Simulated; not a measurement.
# Sn2W2O8, r2SCAN: a self-consistent calculation at fixed positions

Program: an electronic-structure code (development build), plane waves with its own PAW datasets. The cell is a known structure type with other elements put in, at an estimated volume. It was generated, and needn't be a real material.

## Input

Lengths are in Å, energies in eV and positions fractional. Keys for the starting density, mixing and convergence are left out.

```yaml
crystal:
  lattice:
    - [0.0, 5.35431626, 0.0]
    - [5.35431626, 0.0, 0.0]
    - [2.67715763, 2.67715763, -5.89799061]
  atoms:
    - { symbol: Sn, position: [0.875, 0.625, 0.75] }
    - { symbol: Sn, position: [0.125, 0.375, 0.25] }
    - { symbol: W, position: [0.375, 0.125, 0.75] }
    - { symbol: W, position: [0.625, 0.875, 0.25] }
    - { symbol: O, position: [0.157, 0.2817, 0.9142] }
    - { symbol: O, position: [0.7817, 0.9288, 0.4142] }
    - { symbol: O, position: [0.4288, 0.8041, 0.9142] }
    - { symbol: O, position: [0.3041, 0.657, 0.4142] }
    - { symbol: O, position: [0.843, 0.7183, 0.0858] }
    - { symbol: O, position: [0.2183, 0.0712, 0.5858] }
    - { symbol: O, position: [0.5712, 0.1959, 0.0858] }
    - { symbol: O, position: [0.6959, 0.343, 0.5858] }
kpoints:
  mp_grid: { grid: [4, 4, 3], shift: [0.5, 0.5, 0.0] }
magnetization:
  spin_polarized: false
scf:
  occupations: { method: fermi_dirac, width: 0.0322 }
  lower_state_search: "off"
hamiltonian:
  pseudopotentials: { kind: paw }
  xc: r2scan
basis:
  ecutwfc: 500
```

## Result

- Free energy: -37422.9060 eV per cell, -3118.5755 eV per atom (its zero depends on the PAW datasets)
- Energy extrapolated to zero smearing: -37422.9060 eV per cell
- Valence electrons: 104
- k-points at the start of the run: 24
- Spin: not polarised

Electrons near each atom are the smooth valence density's integral over a sphere (radii in Å: Sn 1.40, W 1.40, O 0.95). The spheres may overlap, only waves up to 11 Å⁻¹ are summed, and the values aren't ionic charges.

| Atom | Electrons |
|---|---|
| Sn 1 | 11.88 |
| Sn 2 | 11.88 |
| W 3 | 14.28 |
| W 4 | 14.28 |
| O 5 | 5.81 |
| O 6 | 5.81 |
| O 7 | 5.81 |
| O 8 | 5.81 |
| O 9 | 5.81 |
| O 10 | 5.81 |
| O 11 | 5.81 |
| O 12 | 5.81 |

Long-wave Fourier components of the smooth valence density, as the integral over the cell of the density times exp(-iG·r), in electrons:

| h k l | d, Å | Re | Im |
|---|---|---|---|
| 0 1 0 | 4.876 | 4.59 | 0.00 |
| 0 1 1 | 4.876 | 4.59 | 0.00 |
| 1 0 0 | 4.876 | -4.59 | 0.00 |
| 1 0 1 | 4.876 | 4.59 | 0.00 |
| 1 1 0 | 3.186 | -33.0 | 0.00 |
| 1 -1 1 | 3.186 | 33.0 | 0.00 |
| 1 -1 -1 | 3.186 | -33.0 | 0.00 |
| 1 1 2 | 3.186 | 33.0 | 0.00 |
| 0 1 2 | 3.169 | -6.70 | 0.00 |
| 0 1 -1 | 3.169 | -6.70 | 0.00 |
| 1 0 2 | 3.169 | 6.70 | 0.00 |
| 1 0 -1 | 3.169 | -6.70 | 0.00 |
| 0 0 2 | 2.949 | -13.2 | 0.00 |
| 0 2 1 | 2.677 | 8.58 | 0.00 |

This state isn't known to be the ground state.
